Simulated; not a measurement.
# Cr2O2Br2, r2SCAN +U: a self-consistent calculation at fixed positions

Program: an electronic-structure code (development build), plane waves with its own PAW datasets. The cell is strained, with displaced atoms. It was generated, and needn't be a real material.

## Input

Lengths are in Å, energies in eV and positions fractional. Keys for the starting density, mixing and convergence are left out.

```yaml
crystal:
  lattice:
    - [3.964424, 0.028974, -0.14491]
    - [0.024242, 3.273408, 0.022477]
    - [-0.313603, 0.058139, 8.27276]
  atoms:
    - { symbol: Cr, position: [0.225752, 0.25809, 0.094474] }
    - { symbol: Cr, position: [0.737428, 0.755208, 0.894734] }
    - { symbol: O, position: [0.27034, 0.730635, 0.954242] }
    - { symbol: O, position: [0.764888, 0.21367, 0.035805] }
    - { symbol: Br, position: [0.251725, 0.736434, 0.330177] }
    - { symbol: Br, position: [0.771801, 0.226998, 0.688218] }
kpoints:
  mp_grid: { grid: [5, 6, 2], shift: [0.0, 0.5, 0.0] }
magnetization:
  spin_polarized: true
scf:
  occupations: { method: cold, width: 0.0429 }
hamiltonian:
  pseudopotentials: { kind: paw }
  xc: r2scan
  hubbard:
    projectors: all-electron-ortho-atomic
    sites: [{ species: Cr, l: d, u: 5.18, j: 0.45 }]
basis:
  ecutwfc: 500
```

## Result

- Free energy: -13488.3028 eV per cell, -2248.0505 eV per atom (its zero depends on the PAW datasets)
- Energy extrapolated to zero smearing: -13488.3028 eV per cell
- Valence electrons: 54
- k-points at the start of the run: 30
- Spin: collinear
- Total spin moment of the cell: about 6.0 μB

Electrons near each atom are the smooth valence density's integral over a sphere (radii in Å: Cr 1.40, O 0.95, Br 1.40). The spheres may overlap, only waves up to 11 Å⁻¹ are summed, and the values aren't ionic charges. The spin moments are the program's own, from other spheres that don't overlap.

| Atom | Electrons | Spin moment, μB |
|---|---|---|
| Cr 1 | 13.62 | 2.41 |
| Cr 2 | 13.77 | 2.43 |
| O 3 | 5.81 | -0.03 |
| O 4 | 5.84 | -0.01 |
| Br 5 | 6.16 | -0.05 |
| Br 6 | 6.28 | -0.03 |

Long-wave Fourier components of the smooth valence density, as its integral over the cell times exp(-iG·r), in electrons:

| h k l | d, Å | Re | Im |
|---|---|---|---|
| 0 0 1 | 8.255 | 26.8 | 1.35 |
| 0 0 2 | 4.128 | 10.2 | 1.73 |
| 1 0 0 | 3.956 | 1.15 | 0.10 |
| 1 0 -1 | 3.676 | 16.8 | 1.34 |
| 1 0 1 | 3.468 | -15.3 | -0.97 |
| 0 1 0 | 3.273 | 0.54 | 0.12 |
| 0 1 1 | 3.058 | -7.53 | 0.03 |
| 0 1 -1 | 3.027 | 8.12 | -1.33 |
| 1 0 -2 | 2.969 | 8.66 | 1.41 |
| 1 0 2 | 2.755 | -8.71 | -3.83 |
| 0 0 3 | 2.752 | 5.41 | -0.79 |
| 0 1 2 | 2.583 | -22.6 | -1.29 |
| 0 1 -2 | 2.546 | 22.7 | -0.52 |
| 1 1 0 | 2.541 | -4.47 | -0.52 |

This state isn't known to be the ground state.
